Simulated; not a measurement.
# Ru2, r2SCAN: a self-consistent calculation at fixed positions

Program: an electronic-structure code (development build), plane waves with its own PAW datasets. The system is an isolated atom, molecule or cluster in a periodic box.

## Input

Lengths are in Å, energies in eV and positions fractional. Keys for the starting density, mixing and convergence are left out.

```yaml
crystal:
  lattice:
    - [10.113564, 0.0, 0.0]
    - [0.0, 12.205489, 0.0]
    - [0.0, 0.0, 13.72401]
  atoms:
    - { symbol: Ru, position: [0.167424, 0.866972, 0.448303] }
    - { symbol: Ru, position: [0.235591, 0.027503, 0.591217] }
kpoints:
  mp_grid: { grid: [1, 1, 1], shift: [0.0, 0.0, 0.0] }
magnetization:
  spin_polarized: false
scf:
  occupations: { method: fermi_dirac, width: 0.1314 }
  lower_state_search: "off"
hamiltonian:
  pseudopotentials: { kind: paw }
  xc: r2scan
basis:
  ecutwfc: 500
```

## Result

- Free energy: -11766.9186 eV per cell, -5883.4593 eV per atom (its zero depends on the PAW datasets)
- Energy extrapolated to zero smearing: -11766.3292 eV per cell
- Valence electrons: 32
- k-points at the start of the run: 1
- Spin: not polarised

Electrons near each atom are the smooth valence density's integral over a sphere (radii in Å: Ru 1.40). The spheres may overlap, only waves up to 11 Å⁻¹ are summed, and the values aren't ionic charges.

| Atom | Electrons |
|---|---|
| Ru 1 | 14.54 |
| Ru 2 | 14.54 |

Long-wave Fourier components of the smooth valence density, as its integral over the cell times exp(-iG·r), in electrons:

| h k l | d, Å | Re | Im |
|---|---|---|---|
| 0 0 1 | 13.724 | -27.9 | 3.48 |
| 0 1 0 | 12.206 | 25.6 | 8.83 |
| 1 0 0 | 10.114 | 8.90 | -28.3 |
| 0 1 1 | 9.120 | -17.3 | -3.64 |
| 0 1 -1 | 9.120 | -26.9 | -13.2 |
| 1 0 1 | 8.142 | -4.20 | 23.0 |
| 1 0 -1 | 8.142 | -11.9 | 26.1 |
| 1 1 0 | 7.787 | 13.2 | -17.9 |
| 1 -1 0 | 7.787 | -0.75 | -28.1 |
| 0 0 2 | 6.862 | 17.5 | -4.44 |
| 1 1 1 | 6.773 | -5.67 | 10.1 |
| 1 1 -1 | 6.773 | -19.0 | 19.9 |
| 1 -1 1 | 6.773 | 4.24 | 27.9 |
| 1 -1 -1 | 6.773 | -2.07 | 21.2 |

This state isn't known to be the ground state.
